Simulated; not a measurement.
# Ga2CeNi2, PBE: a self-consistent calculation at fixed positions

Program: an electronic-structure code (development build), plane waves with its own PAW datasets. The cell is a crystal's, with a point defect. It was generated, and needn't be a real material.

## Input

Lengths are in Å, energies in eV and positions fractional. Keys for the starting density, mixing and convergence are left out.

```yaml
crystal:
  lattice:
    - [-0.015321, 3.994109, 0.010805]
    - [4.02526, -0.015321, 0.003716]
    - [2.000685, 1.976934, -4.622834]
  atoms:
    - { symbol: Ga, position: [0.360654, 0.385775, 0.23952] }
    - { symbol: Ga, position: [0.635081, 0.635707, 0.734134] }
    - { symbol: Ce, position: [0.001039, 0.996065, 0.981304] }
    - { symbol: Ni, position: [0.787875, 0.263123, 0.476941] }
    - { symbol: Ni, position: [0.251292, 0.772254, 0.498903] }
kpoints:
  mp_grid: { grid: [5, 5, 4], shift: [0.0, 0.0, 0.5] }
magnetization:
  spin_polarized: false
scf:
  occupations: { method: fermi_dirac }
  lower_state_search: "off"
hamiltonian:
  pseudopotentials: { kind: paw }
  xc: pbe
basis:
  ecutwfc: 420
```

## Result

- Free energy: -25822.7998 eV per cell, -5164.5600 eV per atom (its zero depends on the PAW datasets)
- Energy extrapolated to zero smearing: -25822.6829 eV per cell
- Valence electrons: 74
- k-points at the start of the run: 50
- Spin: not polarised

Electrons near each atom are the smooth valence density's integral over a sphere (radii in Å: Ga 1.40, Ce 1.40, Ni 1.38). The spheres may overlap, only waves up to 11 Å⁻¹ are summed, and the values aren't ionic charges.

| Atom | Electrons |
|---|---|
| Ga 1 | 12.76 |
| Ga 2 | 12.70 |
| Ce 3 | 9.47 |
| Ni 4 | 18.03 |
| Ni 5 | 17.98 |

Long-wave Fourier components of the smooth valence density, as the integral over the cell of the density times exp(-iG·r), in electrons:

| h k l | d, Å | Re | Im |
|---|---|---|---|
| 0 0 1 | 4.630 | -24.2 | -1.51 |
| 0 1 0 | 3.694 | -7.22 | 1.03 |
| 0 1 1 | 3.689 | -10.8 | 0.78 |
| 1 0 0 | 3.675 | -3.55 | -0.64 |
| 1 0 1 | 3.660 | -10.3 | -0.70 |
| 1 -1 0 | 2.846 | -4.66 | 1.62 |
| 1 1 1 | 2.824 | -4.59 | 5.24 |
| 0 1 -1 | 2.452 | 15.3 | -2.17 |
| 1 0 -1 | 2.449 | 10.9 | -0.32 |
| 0 1 2 | 2.447 | 18.5 | 2.07 |
| 1 0 2 | 2.436 | 12.9 | 2.58 |
| 1 -1 -1 | 2.427 | 24.8 | -2.49 |
| 1 -1 1 | 2.422 | 27.8 | 1.93 |
| 1 1 0 | 2.417 | 24.9 | -5.48 |

This state isn't known to be the ground state. Spin polarisation was switched off, and a magnetic state may lie much lower.
